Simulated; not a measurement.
# Ca12N4P4, r2SCAN: a self-consistent calculation at fixed positions

Program: an electronic-structure code (development build), plane waves with its own PAW datasets. The cell is strained, with displaced atoms. It was generated, and needn't be a real material.

## Input

Lengths are in Å, energies in eV and positions fractional. Keys for the starting density, mixing and convergence are left out.

```yaml
crystal:
  lattice:
    - [4.639186, 4.625978, -4.592184]
    - [-4.69111, 4.680799, 4.595082]
    - [4.615469, -0.024513, 4.543954]
  atoms:
    - { symbol: Ca, position: [0.37713, 0.117244, 0.745033] }
    - { symbol: Ca, position: [0.883505, 0.626515, 0.752324] }
    - { symbol: Ca, position: [0.10897, 0.363044, 0.255108] }
    - { symbol: Ca, position: [0.616918, 0.87579, 0.23458] }
    - { symbol: Ca, position: [0.996346, 0.980871, 0.479348] }
    - { symbol: Ca, position: [0.499779, 0.492977, 0.525358] }
    - { symbol: Ca, position: [0.746743, 0.236603, 0.015971] }
    - { symbol: Ca, position: [0.262949, 0.753935, 0.000384] }
    - { symbol: Ca, position: [0.373564, 0.127776, 0.250799] }
    - { symbol: Ca, position: [0.866176, 0.625065, 0.258061] }
    - { symbol: Ca, position: [0.118012, 0.369381, 0.753408] }
    - { symbol: Ca, position: [0.616354, 0.864699, 0.751951] }
    - { symbol: "N", position: [0.264847, 0.240165, 0.50928] }
    - { symbol: "N", position: [0.756571, 0.738931, 0.511809] }
    - { symbol: "N", position: [0.494985, 0.001793, 0.018977] }
    - { symbol: "N", position: [0.99868, 0.502578, 0.994366] }
    - { symbol: P, position: [0.005064, 0.989341, 0.991868] }
    - { symbol: P, position: [0.496359, 0.50241, 0.023722] }
    - { symbol: P, position: [0.739318, 0.264028, 0.50406] }
    - { symbol: P, position: [0.252339, 0.74872, 0.489921] }
kpoints:
  mp_grid: { grid: [3, 3, 3], shift: [0.0, 0.5, 0.5] }
magnetization:
  spin_polarized: false
scf:
  occupations: { method: fermi_dirac, width: 0.0411 }
  lower_state_search: "off"
hamiltonian:
  pseudopotentials: { kind: paw }
  xc: r2scan
basis:
  ecutwfc: 500
```

## Result

- Free energy: -26459.0178 eV per cell, -1322.9509 eV per atom (its zero depends on the PAW datasets)
- Energy extrapolated to zero smearing: -26459.0178 eV per cell
- Valence electrons: 160
- k-points at the start of the run: 14
- Spin: not polarised

Electrons near each atom are the smooth valence density's integral over a sphere (radii in Å: Ca 1.40, N 1.02, P 1.39). The spheres may overlap, only waves up to 11 Å⁻¹ are summed, and the values aren't ionic charges.

| Atom | Electrons |
|---|---|
| Ca 1 | 8.69 |
| Ca 2 | 8.72 |
| Ca 3 | 8.55 |
| Ca 4 | 8.68 |
| Ca 5 | 8.62 |
| Ca 6 | 8.64 |
| Ca 7 | 8.62 |
| Ca 8 | 8.65 |
| Ca 9 | 8.77 |
| Ca 10 | 8.70 |
| Ca 11 | 8.63 |
| Ca 12 | 8.61 |
| N 13 | 4.93 |
| N 14 | 4.96 |
| N 15 | 5.01 |
| N 16 | 4.91 |
| P 17 | 4.38 |
| P 18 | 4.38 |
| P 19 | 4.39 |
| P 20 | 4.39 |

Long-wave Fourier components of the smooth valence density, as its integral over the cell times exp(-iG·r), in electrons:

| h k l | d, Å | Re | Im |
|---|---|---|---|
| 0 1 0 | 7.615 | 0.95 | 1.08 |
| 1 0 0 | 7.556 | -1.36 | 0.14 |
| 1 -1 0 | 6.546 | -0.92 | -2.66 |
| 0 0 1 | 6.476 | 0.29 | -0.92 |
| 0 1 -1 | 4.970 | 3.18 | 2.98 |
| 1 0 1 | 4.924 | 0.29 | -0.45 |
| 1 0 -1 | 4.910 | -1.97 | 0.64 |
| 0 1 1 | 4.897 | 0.49 | -2.01 |
| 1 1 0 | 4.653 | -34.4 | -1.88 |
| 1 -1 1 | 4.640 | -34.1 | 5.39 |
| 1 -1 -1 | 4.569 | -34.2 | 3.37 |
| 1 -2 0 | 3.964 | -0.76 | -1.60 |
| 2 -1 0 | 3.939 | 1.02 | -0.10 |
| 0 2 0 | 3.808 | -2.01 | 0.58 |

This state isn't known to be the ground state.
